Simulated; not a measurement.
# VO4Eu2, PBE: a self-consistent calculation at fixed positions

Program: an electronic-structure code (development build), plane waves with its own PAW datasets. The cell is strained, with displaced atoms. It was generated, and needn't be a real material.

## Input

Lengths are in Å, energies in eV and positions fractional. Keys for the starting density, mixing and convergence are left out.

```yaml
crystal:
  lattice:
    - [-0.015475, 3.905636, 0.062825]
    - [3.853567, -0.015475, 0.084233]
    - [1.782973, 1.84359, -6.053831]
  atoms:
    - { symbol: V, position: [0.990623, 0.972393, 0.999474] }
    - { symbol: O, position: [0.495102, 0.984107, 0.002503] }
    - { symbol: O, position: [0.00931, 0.490283, 0.980425] }
    - { symbol: O, position: [0.113429, 0.143455, 0.690876] }
    - { symbol: O, position: [0.858163, 0.828159, 0.29858] }
    - { symbol: Eu, position: [0.337181, 0.340329, 0.310457] }
    - { symbol: Eu, position: [0.627468, 0.640829, 0.712755] }
kpoints:
  mp_grid: { grid: [5, 5, 3], shift: [0.5, 0.5, 0.0] }
magnetization:
  spin_polarized: false
scf:
  occupations: { method: fermi_dirac }
  lower_state_search: "off"
hamiltonian:
  pseudopotentials: { kind: paw }
  xc: pbe
basis:
  ecutwfc: 420
```

## Result

- Free energy: -22711.1697 eV per cell, -3244.4528 eV per atom (its zero depends on the PAW datasets)
- Energy extrapolated to zero smearing: -22710.3938 eV per cell
- Valence electrons: 71
- k-points at the start of the run: 38
- Spin: not polarised

Electrons near each atom are the smooth valence density's integral over a sphere (radii in Å: V 1.40, O 0.95, Eu 1.40). The spheres may overlap, only waves up to 11 Å⁻¹ are summed, and the values aren't ionic charges.

| Atom | Electrons |
|---|---|
| V 1 | 13.73 |
| O 2 | 5.73 |
| O 3 | 5.75 |
| O 4 | 5.68 |
| O 5 | 5.68 |
| Eu 6 | 14.76 |
| Eu 7 | 14.77 |

Long-wave Fourier components of the smooth valence density, as its integral over the cell times exp(-iG·r), in electrons:

| h k l | d, Å | Re | Im |
|---|---|---|---|
| 0 0 1 | 6.120 | 10.2 | 1.17 |
| 1 0 0 | 3.755 | 2.49 | -0.84 |
| 0 1 0 | 3.721 | 1.41 | 1.54 |
| 1 0 1 | 3.684 | 0.90 | 0.90 |
| 0 1 1 | 3.627 | 1.87 | 2.08 |
| 0 0 2 | 3.060 | -5.66 | 2.88 |
| 1 0 -1 | 2.868 | 17.1 | 2.19 |
| 0 1 -1 | 2.865 | 16.8 | 3.99 |
| 1 0 2 | 2.776 | 16.5 | -0.60 |
| 1 -1 0 | 2.754 | 25.5 | 0.84 |
| 0 1 2 | 2.741 | 16.5 | -2.33 |
| 1 1 1 | 2.729 | 24.9 | 4.28 |
| 1 1 0 | 2.545 | -7.18 | 0.06 |
| 1 -1 1 | 2.519 | -10.2 | -0.51 |

This state isn't known to be the ground state.
